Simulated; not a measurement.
# Au2Si2Ce, PBE: a self-consistent calculation at fixed positions

Program: an electronic-structure code (development build), plane waves with its own PAW datasets. The cell is strained, with displaced atoms. It was generated, and needn't be a real material.

## Input

Lengths are in Å, energies in eV and positions fractional. Keys for the starting density, mixing and convergence are left out.

```yaml
crystal:
  lattice:
    - [0.092294, 4.344612, -0.029698]
    - [4.418426, 0.092294, 0.050143]
    - [2.196013, 2.253601, -5.115676]
  atoms:
    - { symbol: Au, position: [0.70665, 0.225801, 0.544673] }
    - { symbol: Au, position: [0.222426, 0.786322, 0.53198] }
    - { symbol: Si, position: [0.443474, 0.426889, 0.266344] }
    - { symbol: Si, position: [0.663751, 0.587377, 0.781581] }
    - { symbol: Ce, position: [0.045726, 0.029534, 0.0215] }
kpoints:
  mp_grid: { grid: [5, 5, 4], shift: [0.0, 0.0, 0.0] }
magnetization:
  spin_polarized: false
scf:
  occupations: { method: fermi_dirac }
  lower_state_search: "off"
hamiltonian:
  pseudopotentials: { kind: paw }
  xc: pbe
basis:
  ecutwfc: 420
```

## Result

- Free energy: -34148.1708 eV per cell, -6829.6342 eV per atom (its zero depends on the PAW datasets)
- Energy extrapolated to zero smearing: -34148.0545 eV per cell
- Valence electrons: 58
- k-points at the start of the run: 51
- Spin: not polarised

Electrons near each atom are the smooth valence density's integral over a sphere (radii in Å: Au 1.40, Si 1.40, Ce 1.40). The spheres may overlap, only waves up to 11 Å⁻¹ are summed, and the values aren't ionic charges.

| Atom | Electrons |
|---|---|
| Au 1 | 18.12 |
| Au 2 | 18.07 |
| Si 3 | 3.55 |
| Si 4 | 3.63 |
| Ce 5 | 9.28 |

Long-wave Fourier components of the smooth valence density, as the integral over the cell of the density times exp(-iG·r), in electrons:

| h k l | d, Å | Re | Im |
|---|---|---|---|
| 0 0 1 | 5.125 | -22.3 | 6.42 |
| 0 1 0 | 4.089 | 8.64 | -1.33 |
| 0 1 1 | 4.021 | 0.25 | -0.56 |
| 1 0 1 | 4.018 | 4.07 | -1.52 |
| 1 0 0 | 3.977 | 2.20 | -1.24 |
| 1 1 1 | 3.163 | -17.9 | -2.73 |
| 1 -1 0 | 3.032 | -16.0 | -7.20 |
| 0 1 -1 | 2.733 | -0.30 | -1.11 |
| 1 0 2 | 2.704 | 4.60 | -2.72 |
| 1 1 0 | 2.699 | 24.0 | 1.91 |
| 1 1 2 | 2.684 | 22.2 | -8.24 |
| 0 1 2 | 2.672 | 6.33 | -3.13 |
| 1 0 -1 | 2.666 | 6.00 | 0.15 |
| 1 -1 1 | 2.640 | 24.0 | -0.51 |

This state isn't known to be the ground state. Spin polarisation was switched off, and a magnetic state may lie much lower.
